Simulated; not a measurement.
# F3KMnEu3O3, PBE: a self-consistent calculation at fixed positions

Program: an electronic-structure code (development build), plane waves with its own PAW datasets. The cell is a stack of two films. It was generated, and needn't be a real material.

## Input

Lengths are in Å, energies in eV and positions fractional. Keys for the starting density, mixing and convergence are left out.

```yaml
crystal:
  lattice:
    - [3.990429, 0.038645, 0.026037]
    - [-0.038645, -4.050533, -0.051322]
    - [0.080108, 0.157901, 12.483304]
  atoms:
    - { symbol: F, position: [0.006108, 0.933973, 0.10655], spin: 0.0 }
    - { symbol: F, position: [0.036791, 0.396443, 0.303774], spin: 0.0 }
    - { symbol: F, position: [0.555454, 0.953946, 0.29999], spin: 0.0 }
    - { symbol: K, position: [0.580048, 0.379198, 0.09627], spin: 0.0 }
    - { symbol: Mn, position: [0.049774, 0.942578, 0.30207], spin: 4.5 }
    - { symbol: Eu, position: [0.805027, 0.90067, 0.514954], spin: 7.0 }
    - { symbol: Eu, position: [0.232737, 0.370659, 0.709249], spin: 7.0 }
    - { symbol: Eu, position: [0.732665, 0.9067, 0.889363], spin: 7.0 }
    - { symbol: O, position: [0.210772, 0.345082, 0.526304], spin: 0.0 }
    - { symbol: O, position: [0.740052, 0.854165, 0.714382], spin: 0.0 }
    - { symbol: O, position: [0.209726, 0.389757, 0.901889], spin: 0.0 }
kpoints:
  mp_grid: { grid: [5, 5, 2], shift: [0.5, 0.0, 0.5] }
magnetization:
  spin_polarized: true
scf:
  occupations: { method: fermi_dirac, width: 0.0475 }
hamiltonian:
  pseudopotentials: { kind: paw }
  xc: pbe
basis:
  ecutwfc: 420
```

## Result

- Free energy: -35873.2675 eV per cell, -3261.2061 eV per atom (its zero depends on the PAW datasets)
- Energy extrapolated to zero smearing: -35873.2542 eV per cell
- Valence electrons: 114
- k-points at the start of the run: 25
- Spin: collinear
- Total spin moment of the cell: about 16.1 μB

Electrons near each atom are the smooth valence density's integral over a sphere (radii in Å: F 0.96, K 1.40, Mn 1.40, Eu 1.40, O 0.95). The spheres may overlap, only waves up to 11 Å⁻¹ are summed, and the values aren't ionic charges. The spin moments are the program's own, from other spheres that don't overlap.

| Atom | Electrons | Spin moment, μB |
|---|---|---|
| F 1 | 6.66 | -0.03 |
| F 2 | 6.74 | -0.08 |
| F 3 | 6.73 | -0.08 |
| K 4 | 7.85 | 0.00 |
| Mn 5 | 14.55 | -3.54 |
| Eu 6 | 14.80 | 6.55 |
| Eu 7 | 14.88 | 6.45 |
| Eu 8 | 14.87 | 6.45 |
| O 9 | 5.56 | -0.11 |
| O 10 | 5.60 | -0.10 |
| O 11 | 5.52 | -0.08 |

Long-wave Fourier components of the smooth valence density, as its integral over the cell times exp(-iG·r), in electrons:

| h k l | d, Å | Re | Im |
|---|---|---|---|
| 0 0 1 | 12.480 | -6.76 | 1.80 |
| 0 0 2 | 6.240 | -10.7 | 8.22 |
| 0 0 3 | 4.160 | 3.95 | 10.4 |
| 0 1 0 | 4.049 | 20.9 | 1.66 |
| 1 0 0 | 3.990 | 18.7 | 5.95 |
| 0 1 -1 | 3.880 | -7.24 | 11.5 |
| 0 1 1 | 3.823 | -0.65 | -13.8 |
| 1 0 1 | 3.814 | -8.32 | -6.16 |
| 1 0 -1 | 3.786 | -8.86 | 13.8 |
| 0 1 -2 | 3.436 | 8.60 | -8.95 |
| 1 0 2 | 3.381 | -9.18 | 17.7 |
| 0 1 2 | 3.358 | -6.73 | 15.1 |
| 1 0 -2 | 3.342 | 0.31 | 9.46 |
| 0 0 4 | 3.120 | 4.71 | -14.9 |

This state isn't known to be the ground state.
